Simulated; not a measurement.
# La2Au2Ge2, r2SCAN: a self-consistent calculation at fixed positions

Program: an electronic-structure code (development build), plane waves with its own PAW datasets. The cell is disordered. It was generated, and needn't be a real material.

## Input

Lengths are in Å, energies in eV and positions fractional. Keys for the starting density, mixing and convergence are left out.

```yaml
crystal:
  lattice:
    - [4.86136, -0.256873, 0.367927]
    - [-1.345189, 4.9658, -0.439723]
    - [-0.53956, 0.294064, 6.545984]
  atoms:
    - { symbol: La, position: [0.070682, 0.407482, 0.259161] }
    - { symbol: La, position: [0.772847, 0.243919, 0.75498] }
    - { symbol: Au, position: [0.442221, 0.020331, 0.342015] }
    - { symbol: Au, position: [0.623543, 0.705757, 0.007857] }
    - { symbol: Ge, position: [0.759836, 0.733748, 0.506425] }
    - { symbol: Ge, position: [0.177447, 0.967696, 0.982002] }
kpoints:
  mp_grid: { grid: [4, 4, 3], shift: [0.5, 0.0, 0.5] }
magnetization:
  spin_polarized: false
scf:
  occupations: { method: fermi_dirac }
  lower_state_search: "off"
hamiltonian:
  pseudopotentials: { kind: paw }
  xc: r2scan
basis:
  ecutwfc: 500
```

## Result

- Free energy: -47464.8772 eV per cell, -7910.8129 eV per atom (its zero depends on the PAW datasets)
- Energy extrapolated to zero smearing: -47464.8155 eV per cell
- Valence electrons: 88
- k-points at the start of the run: 24
- Spin: not polarised

Electrons near each atom are the smooth valence density's integral over a sphere (radii in Å: La 1.40, Au 1.40, Ge 1.40). The spheres may overlap, only waves up to 11 Å⁻¹ are summed, and the values aren't ionic charges.

| Atom | Electrons |
|---|---|
| La 1 | 8.22 |
| La 2 | 8.21 |
| Au 3 | 17.93 |
| Au 4 | 17.86 |
| Ge 5 | 12.83 |
| Ge 6 | 12.94 |

Long-wave Fourier components of the smooth valence density, as the integral over the cell of the density times exp(-iG·r), in electrons:

| h k l | d, Å | Re | Im |
|---|---|---|---|
| 0 0 1 | 6.572 | 7.42 | -13.2 |
| 0 1 0 | 4.897 | 16.1 | 16.4 |
| 1 0 0 | 4.630 | -12.4 | 10.3 |
| 1 -1 0 | 4.069 | 4.80 | -6.31 |
| 0 1 -1 | 3.974 | -0.48 | 11.2 |
| 0 1 1 | 3.881 | 1.48 | 0.43 |
| 1 0 -1 | 3.815 | 12.0 | -15.7 |
| 1 0 1 | 3.757 | -9.71 | -0.24 |
| 1 -1 1 | 3.469 | 9.80 | 9.01 |
| 1 -1 -1 | 3.450 | 10.5 | -6.16 |
| 0 0 2 | 3.286 | 18.5 | 12.6 |
| 1 1 0 | 2.933 | -20.2 | -21.6 |
| 0 1 -2 | 2.760 | 0.07 | 15.2 |
| 1 1 -1 | 2.703 | 17.0 | -30.4 |

This state isn't known to be the ground state.
